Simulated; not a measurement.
# S6C4H6, PBE: a self-consistent calculation at fixed positions

Program: an electronic-structure code (development build), plane waves with its own PAW datasets. The cell is a crystal's, with a point defect. It was generated, and needn't be a real material.

## Input

Lengths are in Å, energies in eV and positions fractional. Keys for the starting density, mixing and convergence are left out.

```yaml
crystal:
  lattice:
    - [4.957576, 0.043311, -0.01853]
    - [-1.328631, 7.192342, -0.0375]
    - [-0.88976, -0.509907, 7.230251]
  atoms:
    - { symbol: S, position: [0.719187, 0.627948, 0.290371] }
    - { symbol: S, position: [0.264963, 0.388721, 0.700846] }
    - { symbol: S, position: [0.713621, 0.398811, 0.21582] }
    - { symbol: S, position: [0.291844, 0.607055, 0.766518] }
    - { symbol: S, position: [0.548836, 0.250965, 0.375847] }
    - { symbol: S, position: [0.451886, 0.745934, 0.63635] }
    - { symbol: C, position: [0.467202, 0.380859, 0.509534] }
    - { symbol: C, position: [0.528304, 0.603291, 0.480551] }
    - { symbol: H, position: [0.859061, 0.811429, 0.192184] }
    - { symbol: C, position: [0.130644, 0.194535, 0.809849] }
    - { symbol: H, position: [0.712726, 0.889496, 0.147828] }
    - { symbol: H, position: [0.287811, 0.08814, 0.85011] }
    - { symbol: H, position: [0.978562, 0.749382, 0.073641] }
    - { symbol: H, position: [0.044401, 0.25465, 0.932239] }
    - { symbol: H, position: [0.078519, 0.899176, 0.284667] }
    - { symbol: C, position: [0.943705, 0.10869, 0.708251] }
kpoints:
  mp_grid: { grid: [4, 3, 3], shift: [0.0, 0.5, 0.5] }
magnetization:
  spin_polarized: false
scf:
  occupations: { method: fermi_dirac }
  lower_state_search: "off"
hamiltonian:
  pseudopotentials: { kind: paw }
  xc: pbe
basis:
  ecutwfc: 420
```

## Result

- Free energy: -6479.4990 eV per cell, -404.9687 eV per atom (its zero depends on the PAW datasets)
- Energy extrapolated to zero smearing: -6479.3874 eV per cell
- Valence electrons: 58
- k-points at the start of the run: 19
- Spin: not polarised

Electrons near each atom are the smooth valence density's integral over a sphere (radii in Å: S 1.32, C 1.06, H 0.66). The spheres may overlap, only waves up to 11 Å⁻¹ are summed, and the values aren't ionic charges.

| Atom | Electrons |
|---|---|
| S 1 | 6.30 |
| S 2 | 6.86 |
| S 3 | 6.47 |
| S 4 | 7.20 |
| S 5 | 6.56 |
| S 6 | 6.67 |
| C 7 | 4.50 |
| C 8 | 4.28 |
| H 9 | 0.69 |
| C 10 | 5.12 |
| H 11 | 0.62 |
| H 12 | 0.68 |
| H 13 | 0.55 |
| H 14 | 0.77 |
| H 15 | 0.52 |
| C 16 | 4.28 |

Long-wave Fourier components of the smooth valence density, as its integral over the cell times exp(-iG·r), in electrons:

| h k l | d, Å | Re | Im |
|---|---|---|---|
| 0 0 1 | 7.224 | -12.1 | 5.00 |
| 0 1 0 | 7.183 | -14.5 | -3.64 |
| 0 1 -1 | 5.297 | 4.12 | -2.32 |
| 0 1 1 | 4.912 | 8.17 | 2.59 |
| 1 0 0 | 4.837 | -9.78 | -0.97 |
| 1 -1 0 | 4.398 | 12.5 | 3.48 |
| 1 0 -1 | 4.301 | -7.07 | -3.95 |
| 1 -1 -1 | 3.896 | 15.5 | -2.85 |
| 1 0 1 | 3.786 | 28.2 | 3.19 |
| 1 1 0 | 3.712 | 7.65 | -2.23 |
| 1 -1 1 | 3.632 | -22.2 | 1.61 |
| 0 0 2 | 3.612 | -12.0 | -0.62 |
| 0 2 0 | 3.592 | -6.06 | -3.29 |
| 1 1 -1 | 3.514 | -5.29 | -2.45 |

This state isn't known to be the ground state.
